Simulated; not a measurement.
# In2Si2O6, PBE: a self-consistent calculation at fixed positions

Program: an electronic-structure code (development build), plane waves with its own PAW datasets. The cell is a known structure type with other elements put in, then strained and with its atoms displaced. It was generated, and needn't be a real material.

## Input

Lengths are in Å, energies in eV and positions fractional. Keys for the starting density, mixing and convergence are left out.

```yaml
crystal:
  lattice:
    - [5.064347, -0.009365, 0.013789]
    - [-2.540284, 4.328853, 0.016871]
    - [-2.520724, 1.474239, 5.119078]
  atoms:
    - { symbol: In, position: [0.974219, 0.991589, 0.98604] }
    - { symbol: In, position: [0.487255, 0.527479, 0.492056] }
    - { symbol: Si, position: [0.248939, 0.748027, 0.747903] }
    - { symbol: Si, position: [0.766383, 0.281494, 0.24153] }
    - { symbol: O, position: [0.955708, 0.761989, 0.746273] }
    - { symbol: O, position: [0.260761, 0.444015, 0.736261] }
    - { symbol: O, position: [0.536252, 0.042434, 0.772051] }
    - { symbol: O, position: [0.056593, 0.238897, 0.247439] }
    - { symbol: O, position: [0.749169, 0.574459, 0.266674] }
    - { symbol: O, position: [0.448598, 0.947414, 0.261284] }
kpoints:
  mp_grid: { grid: [4, 4, 4], shift: [0.0, 0.0, 0.0] }
magnetization:
  spin_polarized: false
scf:
  occupations: { method: fermi_dirac }
  lower_state_search: "off"
hamiltonian:
  pseudopotentials: { kind: paw }
  xc: pbe
total_charge: 2
basis:
  ecutwfc: 420
```

## Result

- Free energy: -15895.0663 eV per cell, -1589.5066 eV per atom (its zero depends on the PAW datasets)
- Energy extrapolated to zero smearing: -15895.0663 eV per cell
- Valence electrons: 68
- k-points at the start of the run: 36
- Spin: not polarised

Electrons near each atom are the smooth valence density's integral over a sphere (radii in Å: In 1.40, Si 1.40, O 0.95). The spheres may overlap, only waves up to 11 Å⁻¹ are summed, and the values aren't ionic charges.

| Atom | Electrons |
|---|---|
| In 1 | 11.44 |
| In 2 | 11.66 |
| Si 3 | 7.47 |
| Si 4 | 6.28 |
| O 5 | 5.87 |
| O 6 | 5.85 |
| O 7 | 5.91 |
| O 8 | 5.81 |
| O 9 | 5.82 |
| O 10 | 5.80 |

Long-wave Fourier components of the smooth valence density, as its integral over the cell times exp(-iG·r), in electrons:

| h k l | d, Å | Re | Im |
|---|---|---|---|
| 0 0 1 | 5.118 | -0.67 | 0.38 |
| 1 -1 -1 | 4.210 | -1.07 | -0.86 |
| 1 0 0 | 4.208 | -0.47 | -0.14 |
| 0 1 0 | 4.150 | 1.04 | 3.03 |
| 1 -1 0 | 3.801 | 12.4 | 2.87 |
| 0 1 1 | 3.785 | 12.6 | -0.38 |
| 1 0 -1 | 3.776 | 10.1 | 1.56 |
| 1 0 1 | 2.897 | 19.3 | 2.53 |
| 1 -1 -2 | 2.887 | 16.1 | 2.61 |
| 0 1 -1 | 2.855 | 19.6 | -2.40 |
| 0 0 2 | 2.559 | -12.2 | 3.23 |
| 2 -1 -1 | 2.532 | 1.19 | 3.17 |
| 0 1 2 | 2.517 | -1.37 | 2.72 |
| 1 -1 1 | 2.513 | -0.08 | -0.95 |

This state isn't known to be the ground state.
